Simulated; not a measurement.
# O8, a composed functional: a self-consistent calculation at fixed positions

Program: an electronic-structure code (development build), plane waves with its own PAW datasets. The cell matches entry 9017889 of the Crystallography Open Database, at 1.017 times its volume per atom.

## Input

Lengths are in Å, energies in eV and positions fractional. Keys for the starting density, mixing and convergence are left out.

```yaml
crystal:
  lattice:
    - [4.00723367, 2.83221421, 0.0]
    - [4.00723367, -2.83221421, 0.0]
    - [1.65341378, 0.0, -3.34542169]
  atoms:
    - { symbol: O, position: [0.826, 0.826, 0.826] }
    - { symbol: O, position: [0.174, 0.174, 0.174] }
    - { symbol: O, position: [0.248, 0.248, 0.814] }
    - { symbol: O, position: [0.752, 0.752, 0.186] }
    - { symbol: O, position: [0.3029, 0.7691, 0.819] }
    - { symbol: O, position: [0.2309, 0.6971, 0.181] }
    - { symbol: O, position: [0.6971, 0.2309, 0.181] }
    - { symbol: O, position: [0.7691, 0.3029, 0.819] }
kpoints:
  mp_grid: { grid: [4, 4, 5], shift: [0.0, 0.0, 0.0] }
magnetization:
  spin_polarized: false
scf:
  occupations: { method: fermi_dirac }
  lower_state_search: "off"
hamiltonian:
  pseudopotentials: { kind: paw }
  xc: { exchange: { rpw86: 0.38, pbe: 0.62 }, correlation: pbesol }
basis:
  ecutwfc: 420
```

## Result

- Free energy: -4546.0511 eV per cell, -568.2564 eV per atom (its zero depends on the PAW datasets)
- Energy extrapolated to zero smearing: -4546.0184 eV per cell
- Valence electrons: 48
- k-points at the start of the run: 27
- Spin: not polarised

Electrons near each atom are the smooth valence density's integral over a sphere (radii in Å: O 0.95). The spheres may overlap, only waves up to 11 Å⁻¹ are summed, and the values aren't ionic charges.

| Atom | Electrons |
|---|---|
| O 1 | 5.93 |
| O 2 | 5.93 |
| O 3 | 5.93 |
| O 4 | 5.93 |
| O 5 | 5.91 |
| O 6 | 5.91 |
| O 7 | 5.91 |
| O 8 | 5.91 |

Long-wave Fourier components of the smooth valence density, as its integral over the cell times exp(-iG·r), in electrons:

| h k l | d, Å | Re | Im |
|---|---|---|---|
| 0 1 0 | 4.448 | 2.68 | 0.00 |
| 1 0 0 | 4.448 | 2.68 | 0.00 |
| 1 1 0 | 3.592 | 2.07 | 0.00 |
| 0 0 1 | 3.345 | 14.6 | 0.00 |
| 1 1 1 | 3.277 | 1.69 | 0.00 |
| 0 1 1 | 3.116 | 1.84 | 0.00 |
| 1 0 1 | 3.116 | 1.84 | 0.00 |
| 1 -1 0 | 2.832 | 0.36 | 0.00 |
| 0 1 -1 | 2.379 | 0.24 | 0.00 |
| 1 0 -1 | 2.379 | 0.24 | 0.00 |
| 1 2 1 | 2.330 | -9.96 | 0.00 |
| 2 1 1 | 2.330 | -9.96 | 0.00 |
| 0 2 0 | 2.224 | -21.7 | 0.00 |
| 2 0 0 | 2.224 | -21.7 | 0.00 |

This state isn't known to be the ground state.
